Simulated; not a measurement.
# O8W2CuLi2, PBE +U: a self-consistent calculation at fixed positions

Program: an electronic-structure code (development build), plane waves with its own PAW datasets. The cell is disordered. It was generated, and needn't be a real material.

## Input

Lengths are in Å, energies in eV and positions fractional. Keys for the starting density, mixing and convergence are left out.

```yaml
crystal:
  lattice:
    - [5.396707, -0.253531, -0.822746]
    - [0.097532, 5.215525, -0.366796]
    - [0.22596, 0.532312, 5.179719]
  atoms:
    - { symbol: O, position: [0.883058, 0.309237, 0.940126] }
    - { symbol: O, position: [0.835821, 0.816507, 0.20507] }
    - { symbol: W, position: [0.743281, 0.618096, 0.607042] }
    - { symbol: W, position: [0.02625, 0.198877, 0.381926] }
    - { symbol: Cu, position: [0.489768, 0.069391, 0.225413] }
    - { symbol: O, position: [0.472397, 0.443213, 0.907796] }
    - { symbol: O, position: [0.697127, 0.460649, 0.176272] }
    - { symbol: Li, position: [0.169278, 0.883594, 0.821509] }
    - { symbol: Li, position: [0.581252, 0.102735, 0.726556] }
    - { symbol: O, position: [0.204019, 0.27053, 0.965679] }
    - { symbol: O, position: [0.31635, 0.687724, 0.451032] }
    - { symbol: O, position: [0.574551, 0.752961, 0.985821] }
    - { symbol: O, position: [0.199662, 0.49246, 0.699784] }
kpoints:
  mp_grid: { grid: [4, 4, 4], shift: [0.0, 0.5, 0.0] }
magnetization:
  spin_polarized: true
scf:
  occupations: { method: fermi_dirac }
hamiltonian:
  pseudopotentials: { kind: paw }
  xc: pbe
  hubbard:
    projectors: all-electron-ortho-atomic
    sites: [{ species: Cu, l: d, u_eff: 3.69 }]
basis:
  ecutwfc: 420
```

## Result

- Free energy: -32314.2827 eV per cell, -2485.7141 eV per atom (its zero depends on the PAW datasets)
- Energy extrapolated to zero smearing: -32314.1659 eV per cell
- Valence electrons: 101
- k-points at the start of the run: 32
- Spin: collinear
- Total spin moment of the cell: about -0.6 μB

Electrons near each atom are the smooth valence density's integral over a sphere (radii in Å: O 0.95, W 1.40, Cu 1.40, Li 1.40). The spheres may overlap, only waves up to 11 Å⁻¹ are summed, and the values aren't ionic charges. The spin moments are the program's own, from other spheres that don't overlap.

| Atom | Electrons | Spin moment, μB |
|---|---|---|
| O 1 | 5.46 | 0.02 |
| O 2 | 5.43 | 0.01 |
| W 3 | 11.85 | 0.37 |
| W 4 | 11.83 | -0.76 |
| Cu 5 | 18.40 | -0.02 |
| O 6 | 5.49 | 0.04 |
| O 7 | 5.44 | 0.01 |
| Li 8 | 2.81 | 0.00 |
| Li 9 | 2.95 | 0.00 |
| O 10 | 5.48 | 0.00 |
| O 11 | 5.37 | -0.01 |
| O 12 | 5.48 | 0.03 |
| O 13 | 5.45 | 0.00 |

Eigenvalues of the Hubbard occupation matrices (spin up; spin down):

- Cu 5 3d: 0.96 0.97 0.98 0.99 0.99; 0.96 0.98 0.98 0.99 0.99

Long-wave Fourier components of the smooth valence density, as its integral over the cell times exp(-iG·r), in electrons:

| h k l | d, Å | Re | Im |
|---|---|---|---|
| 1 0 0 | 5.430 | -11.8 | 6.89 |
| 0 1 0 | 5.226 | -3.29 | -8.54 |
| 0 0 1 | 5.177 | 3.88 | -13.1 |
| 1 0 -1 | 3.974 | -14.5 | -6.51 |
| 1 -1 0 | 3.792 | 1.42 | 2.10 |
| 1 1 0 | 3.740 | -15.9 | -11.3 |
| 0 1 1 | 3.737 | -6.55 | -29.7 |
| 0 1 -1 | 3.622 | 9.22 | 14.0 |
| 1 0 1 | 3.555 | -5.51 | 10.3 |
| 1 -1 -1 | 3.216 | 7.74 | -11.0 |
| 1 1 -1 | 3.113 | -3.32 | -7.77 |
| 1 1 1 | 2.957 | -3.59 | 11.2 |
| 1 -1 1 | 2.922 | -4.12 | 6.48 |
| 2 0 0 | 2.715 | 5.56 | -1.86 |

This state isn't known to be the ground state.
